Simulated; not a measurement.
# Nb3Mn3Ge3, a composed functional: a self-consistent calculation at fixed positions

Program: an electronic-structure code (development build), plane waves with its own PAW datasets. The cell matches entry 1008964 of the Crystallography Open Database, at 0.990 times its volume per atom.

## Input

Lengths are in Å, energies in eV and positions fractional. Keys for the starting density, mixing and convergence are left out.

```yaml
crystal:
  lattice:
    - [6.51805, 0.0, 0.0]
    - [-3.259025, 5.644801, 0.0]
    - [0.0, 0.0, 3.618814]
  atoms:
    - { symbol: Nb, position: [0.582, 0.0, 0.5] }
    - { symbol: Nb, position: [0.418, 0.418, 0.5] }
    - { symbol: Nb, position: [0.0, 0.582, 0.5] }
    - { symbol: Mn, position: [0.252, 0.0, 0.0] }
    - { symbol: Mn, position: [0.748, 0.748, 0.0] }
    - { symbol: Mn, position: [0.0, 0.252, 0.0] }
    - { symbol: Ge, position: [0.3333, 0.6667, 0.0] }
    - { symbol: Ge, position: [0.6667, 0.3333, 0.0] }
    - { symbol: Ge, position: [0.0, 0.0, 0.5] }
kpoints:
  mp_grid: { grid: [2, 2, 4], shift: [0, 0, 0] }
magnetization:
  spin_polarized: false
scf:
  occupations: { method: gaussian, width: 0.1113 }
hamiltonian:
  pseudopotentials: { kind: paw }
  xc: { preset: r2scan0, exx: 0.09 }
basis:
  ecutwfc: 500
```

## Result

The hybrid ran on the mesh above. Its free energy and density were then corrected to a 3×3×5 mesh, by adding the change that an r2SCAN run showed between the two meshes.

- Free energy: -38307.0506 eV per cell, -4256.3390 eV per atom (its zero depends on the PAW datasets)
- Valence electrons: 126
- k-points at the start of the run: 9
- Spin: not polarised

Electrons near each atom are the smooth valence density's integral over a sphere (radii in Å: Nb 1.40, Mn 1.40, Ge 1.40). The spheres may overlap, only waves up to 11 Å⁻¹ are summed, and the values aren't ionic charges.

| Atom | Electrons |
|---|---|
| Nb 1 | 11.30 |
| Nb 2 | 11.30 |
| Nb 3 | 11.30 |
| Mn 4 | 14.85 |
| Mn 5 | 14.85 |
| Mn 6 | 14.85 |
| Ge 7 | 13.64 |
| Ge 8 | 13.64 |
| Ge 9 | 13.58 |

Long-wave Fourier components of the smooth valence density, as the integral over the cell of the density times exp(-iG·r), in electrons:

| h k l | d, Å | Re | Im |
|---|---|---|---|
| 0 1 0 | 5.645 | 5.24 | 0.00 |
| 1 0 0 | 5.645 | 5.24 | 0.00 |
| 1 -1 0 | 5.645 | 5.23 | 0.00 |
| 0 0 1 | 3.619 | 21.2 | 0.00 |
| 1 1 0 | 3.259 | 10.2 | -8.71 |
| 2 -1 0 | 3.259 | 10.2 | 8.71 |
| 1 -2 0 | 3.259 | 10.2 | -8.71 |
| 0 1 1 | 3.046 | -4.21 | 0.00 |
| 0 1 -1 | 3.046 | -4.21 | 0.00 |
| 1 0 1 | 3.046 | -4.21 | 0.00 |
| 1 0 -1 | 3.046 | -4.21 | 0.00 |
| 1 -1 1 | 3.046 | -4.22 | 0.00 |
| 1 -1 -1 | 3.046 | -4.22 | 0.00 |
| 0 2 0 | 2.822 | 2.62 | 0.00 |

This state isn't known to be the ground state. Spin polarisation was switched off, and a magnetic state may lie much lower.
